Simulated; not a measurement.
# O8V4, PBEsol: a self-consistent calculation at fixed positions

Program: an electronic-structure code (development build), plane waves with its own PAW datasets. The cell matches entry 1521122 of the Crystallography Open Database, at 1.000 times its volume per atom.

## Input

Lengths are in Å, energies in eV and positions fractional. Keys for the starting density, mixing and convergence are left out.

```yaml
crystal:
  lattice:
    - [4.5415, 2.8815, 0.0]
    - [4.5415, -2.8815, 0.0]
    - [0.02373, 0.0, -4.53194]
  atoms:
    - { symbol: O, position: [0.122, 0.122, 0.221] }
    - { symbol: O, position: [0.878, 0.878, 0.779] }
    - { symbol: V, position: [0.265, 0.735, 0.0] }
    - { symbol: V, position: [0.735, 0.265, 0.0] }
    - { symbol: V, position: [0.24, 0.24, 0.493] }
    - { symbol: V, position: [0.76, 0.76, 0.507] }
    - { symbol: O, position: [0.371, 0.901, 0.693] }
    - { symbol: O, position: [0.099, 0.629, 0.307] }
    - { symbol: O, position: [0.629, 0.099, 0.307] }
    - { symbol: O, position: [0.901, 0.371, 0.693] }
    - { symbol: O, position: [0.608, 0.608, 0.202] }
    - { symbol: O, position: [0.392, 0.392, 0.798] }
kpoints:
  mp_grid: { grid: [4, 4, 4], shift: [0.0, 0.0, 0.0] }
magnetization:
  spin_polarized: false
scf:
  occupations: { method: fermi_dirac }
  lower_state_search: "off"
hamiltonian:
  pseudopotentials: { kind: paw }
  xc: pbesol
basis:
  ecutwfc: 420
```

## Result

- Free energy: -16035.4020 eV per cell, -1336.2835 eV per atom (its zero depends on the PAW datasets)
- Energy extrapolated to zero smearing: -16035.2681 eV per cell
- Valence electrons: 100
- k-points at the start of the run: 24
- Spin: not polarised

Electrons near each atom are the smooth valence density's integral over a sphere (radii in Å: O 0.95, V 1.40). The spheres may overlap, only waves up to 11 Å⁻¹ are summed, and the values aren't ionic charges.

| Atom | Electrons |
|---|---|
| O 1 | 5.78 |
| O 2 | 5.78 |
| V 3 | 13.28 |
| V 4 | 13.28 |
| V 5 | 13.99 |
| V 6 | 13.99 |
| O 7 | 5.72 |
| O 8 | 5.72 |
| O 9 | 5.72 |
| O 10 | 5.72 |
| O 11 | 5.72 |
| O 12 | 5.72 |

Long-wave Fourier components of the smooth valence density, as its integral over the cell times exp(-iG·r), in electrons:

| h k l | d, Å | Re | Im |
|---|---|---|---|
| 1 1 0 | 4.541 | -0.10 | 0.00 |
| 0 0 1 | 4.532 | -2.35 | 0.00 |
| 0 1 1 | 3.321 | -4.46 | 0.00 |
| 1 0 1 | 3.321 | -4.46 | 0.00 |
| 0 1 -1 | 3.312 | -3.91 | 0.00 |
| 1 0 -1 | 3.312 | -3.91 | 0.00 |
| 1 1 1 | 3.216 | 34.9 | 0.00 |
| 1 1 -1 | 3.200 | 36.0 | 0.00 |
| 1 -1 0 | 2.881 | 0.56 | 0.00 |
| 1 2 0 | 2.680 | -7.46 | 0.00 |
| 2 1 0 | 2.680 | -7.46 | 0.00 |
| 0 2 0 | 2.433 | -23.5 | 0.00 |
| 2 0 0 | 2.433 | -23.5 | 0.00 |
| 1 -1 1 | 2.432 | -18.7 | 0.00 |

This state isn't known to be the ground state.
